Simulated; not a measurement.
# Y2Ge2Ca2, PBE: a self-consistent calculation at fixed positions

Program: an electronic-structure code (development build), plane waves with its own PAW datasets. The cell is a known structure type with other elements put in, at an estimated volume. It was generated, and needn't be a real material.

## Input

Lengths are in Å, energies in eV and positions fractional. Keys for the starting density, mixing and convergence are left out.

```yaml
crystal:
  lattice:
    - [4.287358, 0.0, 0.0]
    - [0.0, 4.287358, 0.0]
    - [0.0, 0.0, 8.083699]
  atoms:
    - { symbol: "Y", position: [0.75, 0.25, 0.0] }
    - { symbol: "Y", position: [0.25, 0.75, 0.0] }
    - { symbol: Ge, position: [0.25, 0.25, 0.259] }
    - { symbol: Ge, position: [0.75, 0.75, 0.741] }
    - { symbol: Ca, position: [0.25, 0.25, 0.656] }
    - { symbol: Ca, position: [0.75, 0.75, 0.344] }
kpoints:
  mp_grid: { grid: [4, 4, 3], shift: [0.5, 0.5, 0.0] }
magnetization:
  spin_polarized: false
scf:
  occupations: { method: gaussian, width: 0.1316 }
  lower_state_search: "off"
hamiltonian:
  pseudopotentials: { kind: paw }
  xc: pbe
basis:
  ecutwfc: 420
```

## Result

- Free energy: -19923.5872 eV per cell, -3320.5979 eV per atom (its zero depends on the PAW datasets)
- Energy extrapolated to zero smearing: -19923.5499 eV per cell
- Valence electrons: 70
- k-points at the start of the run: 6
- Spin: not polarised

Electrons near each atom are the smooth valence density's integral over a sphere (radii in Å: Y 1.40, Ge 1.40, Ca 1.40). The spheres may overlap, only waves up to 11 Å⁻¹ are summed, and the values aren't ionic charges.

| Atom | Electrons |
|---|---|
| Y 1 | 9.08 |
| Y 2 | 9.08 |
| Ge 3 | 13.03 |
| Ge 4 | 13.03 |
| Ca 5 | 8.50 |
| Ca 6 | 8.50 |

Long-wave Fourier components of the smooth valence density, as its integral over the cell times exp(-iG·r), in electrons:

| h k l | d, Å | Re | Im |
|---|---|---|---|
| 0 0 1 | 8.084 | 7.99 | 0.00 |
| 0 0 2 | 4.042 | -13.8 | 0.00 |
| 0 1 1 | 3.788 | -10.9 | 0.00 |
| 0 1 -1 | 3.788 | 10.9 | 0.00 |
| 1 0 1 | 3.788 | -10.9 | 0.00 |
| 1 0 -1 | 3.788 | 10.9 | 0.00 |
| 1 1 0 | 3.032 | -20.3 | 0.00 |
| 1 -1 0 | 3.032 | 20.3 | 0.00 |
| 0 1 2 | 2.941 | -8.02 | 0.00 |
| 0 1 -2 | 2.941 | 8.02 | 0.00 |
| 1 0 2 | 2.941 | -8.02 | 0.00 |
| 1 0 -2 | 2.941 | 8.02 | 0.00 |
| 1 1 1 | 2.839 | 16.8 | 0.00 |
| 1 1 -1 | 2.839 | 16.8 | 0.00 |

This state isn't known to be the ground state.
